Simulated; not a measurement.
# B2Sm2Rh6, r2SCAN: a self-consistent calculation at fixed positions

Program: an electronic-structure code (development build), plane waves with its own PAW datasets. The cell is a known structure type with other elements put in, at an estimated volume. It was generated, and needn't be a real material.

## Input

Lengths are in Å, energies in eV and positions fractional. Keys for the starting density, mixing and convergence are left out.

```yaml
crystal:
  lattice:
    - [4.15154933, 0.0, 0.0]
    - [0.0, 8.30309866, 0.0]
    - [0.0, 0.0, 4.15154933]
  atoms:
    - { symbol: B, position: [0.5, 0.25, 0.5], spin: 0.0 }
    - { symbol: B, position: [0.5, 0.75, 0.5], spin: 0.0 }
    - { symbol: Sm, position: [0.0, 0.0, 0.0], spin: 5.0 }
    - { symbol: Sm, position: [0.0, 0.5, 0.0], spin: 5.0 }
    - { symbol: Rh, position: [0.0, 0.25, 0.5], spin: 1.0 }
    - { symbol: Rh, position: [0.0, 0.75, 0.5], spin: 1.0 }
    - { symbol: Rh, position: [0.5, 0.0, 0.5], spin: 1.0 }
    - { symbol: Rh, position: [0.5, 0.5, 0.5], spin: 1.0 }
    - { symbol: Rh, position: [0.5, 0.25, 0.0], spin: 1.0 }
    - { symbol: Rh, position: [0.5, 0.75, 0.0], spin: 1.0 }
kpoints:
  mp_grid: { grid: [4, 2, 4], shift: [0.5, 0.5, 0.5] }
magnetization:
  spin_polarized: true
scf:
  occupations: { method: fermi_dirac }
hamiltonian:
  pseudopotentials: { kind: paw }
  xc: r2scan
basis:
  ecutwfc: 500
```

## Result

- Free energy: -55327.5996 eV per cell, -5532.7600 eV per atom (its zero depends on the PAW datasets)
- Energy extrapolated to zero smearing: -55327.4900 eV per cell
- Valence electrons: 140
- k-points at the start of the run: 16 (the crystal's symmetry wasn't imposed)
- Spin: collinear
- Total spin moment of the cell: about 9.6 μB

Electrons near each atom are the smooth valence density's integral over a sphere (radii in Å: B 1.15, Sm 1.40, Rh 1.40). The spheres may overlap, only waves up to 11 Å⁻¹ are summed, and the values aren't ionic charges. The spin moments are the program's own, from other spheres that don't overlap.

| Atom | Electrons | Spin moment, μB |
|---|---|---|
| B 1 | 3.50 | 0.01 |
| B 2 | 3.50 | 0.01 |
| Sm 3 | 13.86 | 5.21 |
| Sm 4 | 13.86 | 5.21 |
| Rh 5 | 16.58 | -0.18 |
| Rh 6 | 16.58 | -0.18 |
| Rh 7 | 16.58 | -0.17 |
| Rh 8 | 16.58 | -0.18 |
| Rh 9 | 16.58 | -0.17 |
| Rh 10 | 16.58 | -0.17 |

Long-wave Fourier components of the smooth valence density, as its integral over the cell times exp(-iG·r), in electrons:

| h k l | d, Å | Re | Im |
|---|---|---|---|
| 0 0 1 | 4.152 | -7.97 | 0.00 |
| 0 2 0 | 4.152 | -7.96 | 0.00 |
| 1 0 0 | 4.152 | -7.96 | 0.00 |
| 0 2 1 | 2.936 | -1.58 | 0.00 |
| 0 2 -1 | 2.936 | -1.58 | 0.00 |
| 1 0 1 | 2.936 | -1.59 | 0.00 |
| 1 0 -1 | 2.936 | -1.58 | 0.00 |
| 1 2 0 | 2.936 | -1.58 | 0.00 |
| 1 -2 0 | 2.936 | -1.59 | 0.00 |
| 1 2 1 | 2.397 | 62.8 | 0.00 |
| 1 2 -1 | 2.397 | 62.8 | 0.00 |
| 1 -2 1 | 2.397 | 62.8 | 0.00 |
| 1 -2 -1 | 2.397 | 62.8 | 0.00 |
| 1 -3 0 | 2.303 | 0.02 | 0.00 |

This state isn't known to be the ground state. An open f shell has many self-consistent states, and a run often ends in a higher one.
